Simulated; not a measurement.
# H2Si2GaIr2, a composed functional: a self-consistent calculation at fixed positions

Program: an electronic-structure code (development build), plane waves with its own PAW datasets. The cell is a crystal's, with a point defect. It was generated, and needn't be a real material.

## Input

Lengths are in Å, energies in eV and positions fractional. Keys for the starting density, mixing and convergence are left out.

```yaml
crystal:
  lattice:
    - [5.912436, 3.266675, 0.012422]
    - [-2.046671, 3.398067, 0.061224]
    - [-0.027643, 0.064129, 4.452484]
  atoms:
    - { symbol: H, position: [0.328731, 0.012354, 0.953879] }
    - { symbol: H, position: [0.843698, 0.496259, 0.972691] }
    - { symbol: Si, position: [0.161179, 0.487137, 0.447952] }
    - { symbol: Si, position: [0.655932, 0.00214, 0.443234] }
    - { symbol: Ga, position: [0.343069, 0.003607, 0.631757] }
    - { symbol: Ir, position: [0.011558, 0.003639, 0.005669] }
    - { symbol: Ir, position: [0.500802, 0.516403, 0.016315] }
kpoints:
  mp_grid: { grid: [3, 5, 4], shift: [0.5, 0.5, 0.0] }
magnetization:
  spin_polarized: false
scf:
  occupations: { method: cold, width: 0.069 }
  lower_state_search: "off"
hamiltonian:
  pseudopotentials: { kind: paw }
  xc:
    exchange: { pbe: { weight: 1.0, kappa: 0.976, mu: 0.1243 } }
    correlation: pbe
total_charge: -2
basis:
  ecutwfc: 420
```

## Result

- Free energy: -28556.2535 eV per cell, -4079.4648 eV per atom (its zero depends on the PAW datasets)
- Energy extrapolated to zero smearing: -28556.2517 eV per cell
- Valence electrons: 59
- k-points at the start of the run: 31
- Spin: not polarised

Electrons near each atom are the smooth valence density's integral over a sphere (radii in Å: H 0.66, Si 1.40, Ga 1.40, Ir 1.40). The spheres may overlap, only waves up to 11 Å⁻¹ are summed, and the values aren't ionic charges.

| Atom | Electrons |
|---|---|
| H 1 | 0.70 |
| H 2 | 0.49 |
| Si 3 | 3.15 |
| Si 4 | 3.09 |
| Ga 5 | 12.77 |
| Ir 6 | 15.74 |
| Ir 7 | 15.78 |

Long-wave Fourier components of the smooth valence density, as its integral over the cell times exp(-iG·r), in electrons:

| h k l | d, Å | Re | Im |
|---|---|---|---|
| 1 0 0 | 6.750 | -6.63 | -11.0 |
| 0 0 1 | 4.451 | 16.5 | 4.97 |
| 0 1 0 | 3.963 | 10.4 | 0.51 |
| 1 0 1 | 3.724 | 10.1 | 1.66 |
| 1 0 -1 | 3.708 | -2.35 | 8.18 |
| 1 -1 0 | 3.474 | 15.2 | -6.42 |
| 2 0 0 | 3.375 | 16.6 | 5.84 |
| 1 1 0 | 3.363 | 14.2 | -9.07 |
| 0 1 1 | 3.006 | -5.83 | 8.36 |
| 0 1 -1 | 2.915 | -6.21 | -6.34 |
| 1 -1 -1 | 2.773 | 15.4 | 7.77 |
| 1 1 1 | 2.721 | 26.8 | -3.82 |
| 1 -1 1 | 2.706 | 26.9 | -1.23 |
| 2 0 1 | 2.695 | 13.4 | -8.25 |

This state isn't known to be the ground state.
